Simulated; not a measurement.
# P2Cu2LiNi, PBE: a self-consistent calculation at fixed positions

Program: an electronic-structure code (development build), plane waves with its own PAW datasets. The cell is a crystal's, with a point defect. It was generated, and needn't be a real material.

## Input

Lengths are in Å, energies in eV and positions fractional. Keys for the starting density, mixing and convergence are left out.

```yaml
crystal:
  lattice:
    - [0.018782, 4.029984, -0.011239]
    - [4.079363, 0.018782, 0.005216]
    - [2.042664, 2.03819, -5.121522]
  atoms:
    - { symbol: P, position: [0.389996, 0.378717, 0.245985] }
    - { symbol: P, position: [0.578955, 0.606171, 0.773494] }
    - { symbol: Cu, position: [0.726266, 0.228379, 0.510753] }
    - { symbol: Cu, position: [0.238473, 0.764163, 0.488386] }
    - { symbol: Li, position: [0.983027, 0.990682, 0.022404] }
    - { symbol: Ni, position: [0.497222, 0.844209, 0.020633] }
kpoints:
  mp_grid: { grid: [5, 5, 4], shift: [0.0, 0.0, 0.0] }
magnetization:
  spin_polarized: false
scf:
  occupations: { method: cold, width: 0.1254 }
  lower_state_search: "off"
hamiltonian:
  pseudopotentials: { kind: paw }
  xc: pbe
basis:
  ecutwfc: 420
```

## Result

- Free energy: -20805.3287 eV per cell, -3467.5548 eV per atom (its zero depends on the PAW datasets)
- Energy extrapolated to zero smearing: -20805.3285 eV per cell
- Valence electrons: 69
- k-points at the start of the run: 51
- Spin: not polarised

Electrons near each atom are the smooth valence density's integral over a sphere (radii in Å: P 1.39, Cu 1.40, Li 1.40, Ni 1.38). The spheres may overlap, only waves up to 11 Å⁻¹ are summed, and the values aren't ionic charges.

| Atom | Electrons |
|---|---|
| P 1 | 5.49 |
| P 2 | 5.09 |
| Cu 3 | 18.61 |
| Cu 4 | 18.66 |
| Li 5 | 3.13 |
| Ni 6 | 18.69 |

Long-wave Fourier components of the smooth valence density, as its integral over the cell times exp(-iG·r), in electrons:

| h k l | d, Å | Re | Im |
|---|---|---|---|
| 0 0 1 | 5.118 | -15.2 | -2.56 |
| 0 1 0 | 3.793 | 10.0 | 12.5 |
| 0 1 1 | 3.786 | 6.84 | 11.2 |
| 1 0 1 | 3.757 | -17.0 | 1.37 |
| 1 0 0 | 3.743 | -18.3 | -0.59 |
| 1 1 1 | 2.880 | -31.9 | -13.9 |
| 1 -1 0 | 2.854 | -31.0 | 8.74 |
| 0 1 -1 | 2.621 | 3.77 | 11.9 |
| 0 1 2 | 2.614 | 12.0 | 7.91 |
| 1 0 2 | 2.611 | -6.11 | 3.03 |
| 1 0 -1 | 2.597 | -6.77 | -0.96 |
| 0 0 2 | 2.559 | 37.9 | -3.26 |
| 1 1 2 | 2.512 | 18.6 | -4.86 |
| 1 1 0 | 2.508 | 21.5 | -6.58 |

This state isn't known to be the ground state.
